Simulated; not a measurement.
# In, r2SCAN: a self-consistent calculation at fixed positions

Program: an electronic-structure code (development build), plane waves with its own PAW datasets. The cell is a known structure type with other elements put in, then strained and with its atoms displaced. It was generated, and needn't be a real material.

## Input

Lengths are in Å, energies in eV and positions fractional. Keys for the starting density, mixing and convergence are left out.

```yaml
crystal:
  lattice:
    - [6.160396, 0.034483, -0.095037]
    - [-2.986873, 5.338726, 0.036067]
    - [-0.093494, -0.010724, 6.213672]
  atoms:
    - { symbol: In, position: [0.438659, 0.164537, 0.705814] }
kpoints:
  mp_grid: { grid: [4, 4, 3], shift: [0.0, 0.0, 0.5] }
magnetization:
  spin_polarized: false
scf:
  occupations: { method: fermi_dirac }
  lower_state_search: "off"
hamiltonian:
  pseudopotentials: { kind: paw }
  xc: r2scan
basis:
  ecutwfc: 500
```

## Result

- Free energy: -5609.5038 eV per cell, -5609.5038 eV per atom (its zero depends on the PAW datasets)
- Energy extrapolated to zero smearing: -5609.4391 eV per cell
- Valence electrons: 13
- k-points at the start of the run: 26
- Spin: not polarised

Electrons near each atom are the smooth valence density's integral over a sphere (radii in Å: In 1.40). The spheres may overlap, only waves up to 11 Å⁻¹ are summed, and the values aren't ionic charges.

| Atom | Electrons |
|---|---|
| In 1 | 11.19 |

Long-wave Fourier components of the smooth valence density, as its integral over the cell times exp(-iG·r), in electrons:

| h k l | d, Å | Re | Im |
|---|---|---|---|
| 0 0 1 | 6.212 | -3.03 | 10.6 |
| 1 0 0 | 5.391 | -9.74 | -3.95 |
| 0 1 0 | 5.355 | 5.36 | -9.01 |
| 1 -1 0 | 5.286 | -1.57 | -10.3 |
| 1 0 -1 | 4.130 | -1.01 | 9.31 |
| 1 -1 -1 | 4.075 | -8.45 | 3.86 |
| 0 1 -1 | 4.063 | -8.97 | -2.38 |
| 0 1 1 | 4.049 | 6.36 | 6.74 |
| 1 0 1 | 4.016 | 5.68 | -7.28 |
| 1 -1 1 | 3.978 | 9.10 | 1.15 |
| 1 1 0 | 3.120 | -6.22 | 4.72 |
| 0 0 2 | 3.106 | -6.65 | -4.12 |
| 2 -1 0 | 3.078 | -1.79 | 7.51 |
| 1 -2 0 | 3.058 | 5.92 | -4.88 |

This state isn't known to be the ground state.
